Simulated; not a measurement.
# YGe2AlV, a composed functional: a self-consistent calculation at fixed positions

Program: an electronic-structure code (development build), plane waves with its own PAW datasets. The cell is a crystal's, with a point defect. It was generated, and needn't be a real material.

## Input

Lengths are in Å, energies in eV and positions fractional. Keys for the starting density, mixing and convergence are left out.

```yaml
crystal:
  lattice:
    - [4.209237, 0.03714, 0.033075]
    - [-2.072455, 3.601418, -0.003928]
    - [0.052692, 0.023196, 6.684966]
  atoms:
    - { symbol: "Y", position: [0.983755, 0.99074, 0.992145] }
    - { symbol: Ge, position: [0.333298, 0.653235, 0.285379] }
    - { symbol: Ge, position: [0.662016, 0.35286, 0.743296] }
    - { symbol: Al, position: [0.349178, 0.64832, 0.650043] }
    - { symbol: V, position: [0.650868, 0.349029, 0.353417] }
kpoints:
  mp_grid: { grid: [5, 5, 3], shift: [0.0, 0.0, 0.5] }
magnetization:
  spin_polarized: false
scf:
  occupations: { method: methfessel_paxton, width: 0.0106 }
  lower_state_search: "off"
hamiltonian:
  pseudopotentials: { kind: paw }
  xc: { exchange: r2scan, correlation: pbe }
basis:
  ecutwfc: 500
```

## Result

- Free energy: -15922.0602 eV per cell, -3184.4120 eV per atom (its zero depends on the PAW datasets)
- Energy extrapolated to zero smearing: -15922.0602 eV per cell
- Valence electrons: 55
- k-points at the start of the run: 38
- Spin: not polarised

Electrons near each atom are the smooth valence density's integral over a sphere (radii in Å: Y 1.40, Ge 1.40, Al 1.40, V 1.40). The spheres may overlap, only waves up to 11 Å⁻¹ are summed, and the values aren't ionic charges.

| Atom | Electrons |
|---|---|
| Y 1 | 8.81 |
| Ge 2 | 13.43 |
| Ge 3 | 13.39 |
| Al 4 | 2.31 |
| V 5 | 12.17 |

Long-wave Fourier components of the smooth valence density, as its integral over the cell times exp(-iG·r), in electrons:

| h k l | d, Å | Re | Im |
|---|---|---|---|
| 0 0 1 | 6.684 | -2.58 | -6.88 |
| 1 0 0 | 3.666 | -10.8 | 7.46 |
| 0 1 0 | 3.619 | -12.4 | -6.31 |
| 1 -1 0 | 3.611 | -5.40 | -8.08 |
| 0 0 2 | 3.342 | -16.5 | 12.1 |
| 1 0 1 | 3.238 | -0.89 | 1.86 |
| 0 1 1 | 3.192 | 20.5 | 6.32 |
| 1 0 -1 | 3.192 | 21.3 | -5.40 |
| 1 -1 1 | 3.190 | 19.7 | 6.04 |
| 0 1 -1 | 3.174 | 0.22 | -0.77 |
| 1 -1 -1 | 3.163 | -2.92 | 0.37 |
| 1 0 2 | 2.491 | 11.8 | -6.67 |
| 1 -1 2 | 2.465 | 13.5 | -0.19 |
| 0 1 2 | 2.464 | 16.7 | -3.04 |

This state isn't known to be the ground state.
